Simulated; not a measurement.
# YbTe, PBE: a self-consistent calculation at fixed positions

Program: an electronic-structure code (development build), plane waves with its own PAW datasets. The cell is a known structure type with other elements put in, then strained and with its atoms displaced. It was generated, and needn't be a real material.

## Input

Lengths are in Å, energies in eV and positions fractional. Keys for the starting density, mixing and convergence are left out.

```yaml
crystal:
  lattice:
    - [-0.002866, 3.207921, 3.262957]
    - [3.065451, 0.041392, 3.2187]
    - [3.073509, 3.171722, 0.033334]
  atoms:
    - { symbol: Yb, position: [0.509254, 0.577937, 0.518052] }
    - { symbol: Te, position: [0.004428, 0.926587, 0.011592] }
kpoints:
  mp_grid: { grid: [5, 5, 5], shift: [0.0, 0.0, 0.5] }
magnetization:
  spin_polarized: false
scf:
  occupations: { method: fermi_dirac }
  lower_state_search: "off"
hamiltonian:
  pseudopotentials: { kind: paw }
  xc: pbe
basis:
  ecutwfc: 420
```

## Result

- Free energy: -20777.0683 eV per cell, -10388.5342 eV per atom (its zero depends on the PAW datasets)
- Energy extrapolated to zero smearing: -20777.0565 eV per cell
- Valence electrons: 40
- k-points at the start of the run: 63
- Spin: not polarised

Electrons near each atom are the smooth valence density's integral over a sphere (radii in Å: Yb 1.40, Te 1.40). The spheres may overlap, only waves up to 11 Å⁻¹ are summed, and the values aren't ionic charges.

| Atom | Electrons |
|---|---|
| Yb 1 | 22.19 |
| Te 2 | 14.36 |

Long-wave Fourier components of the smooth valence density, as the integral over the cell of the density times exp(-iG·r), in electrons:

| h k l | d, Å | Re | Im |
|---|---|---|---|
| 1 0 0 | 3.671 | -7.17 | 0.75 |
| 1 1 1 | 3.667 | -4.07 | 15.2 |
| 0 0 1 | 3.618 | -7.10 | 1.27 |
| 0 1 0 | 3.605 | -6.22 | 13.5 |
| 1 1 0 | 3.223 | 23.7 | -4.73 |
| 1 0 1 | 3.168 | 26.6 | -3.90 |
| 0 1 1 | 3.071 | 22.6 | -5.82 |
| 2 1 1 | 2.288 | 16.9 | -6.68 |
| 0 1 -1 | 2.233 | 18.3 | -1.42 |
| 1 0 -1 | 2.227 | 20.0 | 1.02 |
| 1 2 1 | 2.220 | 10.0 | -7.16 |
| 1 1 2 | 2.207 | 15.9 | -7.32 |
| 1 -1 0 | 2.203 | 17.9 | 2.34 |
| 2 1 0 | 1.946 | -4.37 | 8.82 |

This state isn't known to be the ground state.
